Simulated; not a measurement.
# Hg2In2, PBE: a self-consistent calculation at fixed positions

Program: an electronic-structure code (development build), plane waves with its own PAW datasets. The cell is a known structure type with other elements put in, then strained and with its atoms displaced. It was generated, and needn't be a real material.

## Input

Lengths are in Å, energies in eV and positions fractional. Keys for the starting density, mixing and convergence are left out.

```yaml
crystal:
  lattice:
    - [4.742471, -0.057126, 0.063072]
    - [-0.057126, 4.665432, -0.106418]
    - [0.060483, -0.102049, 4.833002]
  atoms:
    - { symbol: Hg, position: [0.941895, 0.465279, 0.542841] }
    - { symbol: Hg, position: [0.410444, 0.00209, 0.520799] }
    - { symbol: In, position: [0.978981, 0.007587, 0.982577] }
    - { symbol: In, position: [0.511176, 0.460667, 0.966163] }
kpoints:
  mp_grid: { grid: [4, 4, 4], shift: [0.0, 0.0, 0.5] }
magnetization:
  spin_polarized: false
scf:
  occupations: { method: fermi_dirac }
  lower_state_search: "off"
hamiltonian:
  pseudopotentials: { kind: paw }
  xc: pbe
basis:
  ecutwfc: 420
```

## Result

- Free energy: -38822.2941 eV per cell, -9705.5735 eV per atom (its zero depends on the PAW datasets)
- Energy extrapolated to zero smearing: -38822.2689 eV per cell
- Valence electrons: 66
- k-points at the start of the run: 32
- Spin: not polarised

Electrons near each atom are the smooth valence density's integral over a sphere (radii in Å: Hg 1.40, In 1.40). The spheres may overlap, only waves up to 11 Å⁻¹ are summed, and the values aren't ionic charges.

| Atom | Electrons |
|---|---|
| Hg 1 | 18.56 |
| Hg 2 | 18.54 |
| In 3 | 11.35 |
| In 4 | 11.37 |

Long-wave Fourier components of the smooth valence density, as its integral over the cell times exp(-iG·r), in electrons:

| h k l | d, Å | Re | Im |
|---|---|---|---|
| 0 0 1 | 4.828 | -12.0 | 9.76 |
| 1 0 0 | 4.740 | 1.37 | -0.84 |
| 0 1 0 | 4.661 | 0.67 | -6.64 |
| 0 1 -1 | 3.429 | -1.61 | 3.25 |
| 1 0 1 | 3.426 | -1.36 | 5.28 |
| 1 -1 0 | 3.363 | -8.97 | -10.5 |
| 1 0 -1 | 3.341 | -0.17 | 3.11 |
| 1 1 0 | 3.285 | -6.59 | -12.3 |
| 0 1 1 | 3.283 | 0.95 | -1.86 |
| 1 -1 1 | 2.825 | 36.4 | 4.94 |
| 1 1 -1 | 2.733 | 30.2 | 15.5 |
| 1 1 1 | 2.700 | 34.1 | 12.0 |
| 1 -1 -1 | 2.698 | 31.6 | 9.02 |
| 0 0 2 | 2.414 | 29.8 | -3.97 |

This state isn't known to be the ground state.
